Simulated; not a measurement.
# BeAl7N8, r2SCAN: a self-consistent calculation at fixed positions

Program: an electronic-structure code (development build), plane waves with its own PAW datasets. The cell is a crystal's, with a point defect. It was generated, and needn't be a real material.

## Input

Lengths are in Å, energies in eV and positions fractional. Keys for the starting density, mixing and convergence are left out.

```yaml
crystal:
  lattice:
    - [0.0, 4.3699639, 4.3699639]
    - [4.3699639, 0.0, 4.3699639]
    - [4.3699639, 4.3699639, 0.0]
  atoms:
    - { symbol: Be, position: [0.0, 0.0, 0.0] }
    - { symbol: Al, position: [0.0, 0.0, 0.5] }
    - { symbol: Al, position: [0.0, 0.5, 0.0] }
    - { symbol: Al, position: [0.0, 0.5, 0.5] }
    - { symbol: Al, position: [0.5, 0.0, 0.0] }
    - { symbol: Al, position: [0.5, 0.0, 0.5] }
    - { symbol: Al, position: [0.5, 0.5, 0.0] }
    - { symbol: Al, position: [0.5, 0.5, 0.5] }
    - { symbol: "N", position: [0.125, 0.125, 0.125], spin: 0.25 }
    - { symbol: "N", position: [0.125, 0.125, 0.625], spin: 0.25 }
    - { symbol: "N", position: [0.125, 0.625, 0.125], spin: 0.25 }
    - { symbol: "N", position: [0.125, 0.625, 0.625] }
    - { symbol: "N", position: [0.625, 0.125, 0.125], spin: 0.25 }
    - { symbol: "N", position: [0.625, 0.125, 0.625] }
    - { symbol: "N", position: [0.625, 0.625, 0.125] }
    - { symbol: "N", position: [0.625, 0.625, 0.625] }
kpoints:
  mp_grid: { grid: [4, 4, 4], shift: [0.0, 0.0, 0.0] }
magnetization:
  spin_polarized: true
scf:
  occupations: { method: gaussian, width: 0.0337 }
hamiltonian:
  pseudopotentials: { kind: paw }
  xc: r2scan
basis:
  ecutwfc: 500
```

## Result

- Free energy: -6976.7510 eV per cell, -436.0469 eV per atom (its zero depends on the PAW datasets)
- Energy extrapolated to zero smearing: -6976.7487 eV per cell
- Valence electrons: 63
- k-points at the start of the run: 8
- Spin: collinear
- Total spin moment of the cell: about 1.0 μB

Electrons near each atom are the smooth valence density's integral over a sphere (radii in Å: Be 1.31, Al 1.40, N 1.02). The spheres may overlap, only waves up to 11 Å⁻¹ are summed, and the values aren't ionic charges. The spin moments are the program's own, from other spheres that don't overlap.

| Atom | Electrons | Spin moment, μB |
|---|---|---|
| Be 1 | 2.38 | 0.01 |
| Al 2 | 3.42 | 0.00 |
| Al 3 | 3.42 | 0.00 |
| Al 4 | 3.42 | 0.00 |
| Al 5 | 3.42 | 0.00 |
| Al 6 | 3.42 | 0.00 |
| Al 7 | 3.42 | 0.00 |
| Al 8 | 3.44 | 0.00 |
| N 9 | 5.09 | 0.17 |
| N 10 | 5.09 | 0.17 |
| N 11 | 5.09 | 0.17 |
| N 12 | 5.20 | 0.03 |
| N 13 | 5.09 | 0.17 |
| N 14 | 5.20 | 0.03 |
| N 15 | 5.20 | 0.03 |
| N 16 | 5.20 | 0.03 |

Long-wave Fourier components of the smooth valence density, as its integral over the cell times exp(-iG·r), in electrons:

| h k l | d, Å | Re | Im |
|---|---|---|---|
| 0 0 1 | 5.046 | -0.41 | 0.02 |
| 0 1 0 | 5.046 | -0.41 | 0.02 |
| 1 0 0 | 5.046 | -0.41 | 0.02 |
| 1 1 1 | 5.046 | -0.41 | -0.02 |
| 0 1 1 | 4.370 | -0.27 | 0.00 |
| 1 0 1 | 4.370 | -0.27 | 0.00 |
| 1 1 0 | 4.370 | -0.27 | 0.00 |
| 0 1 2 | 2.635 | 0.12 | 0.06 |
| 0 2 1 | 2.635 | 0.12 | 0.06 |
| 1 0 2 | 2.635 | 0.12 | 0.06 |
| 1 1 -1 | 2.635 | 0.12 | -0.06 |
| 1 2 0 | 2.635 | 0.12 | 0.06 |
| 1 2 2 | 2.635 | 0.12 | -0.06 |
| 1 -1 1 | 2.635 | 0.12 | -0.06 |

This state isn't known to be the ground state.
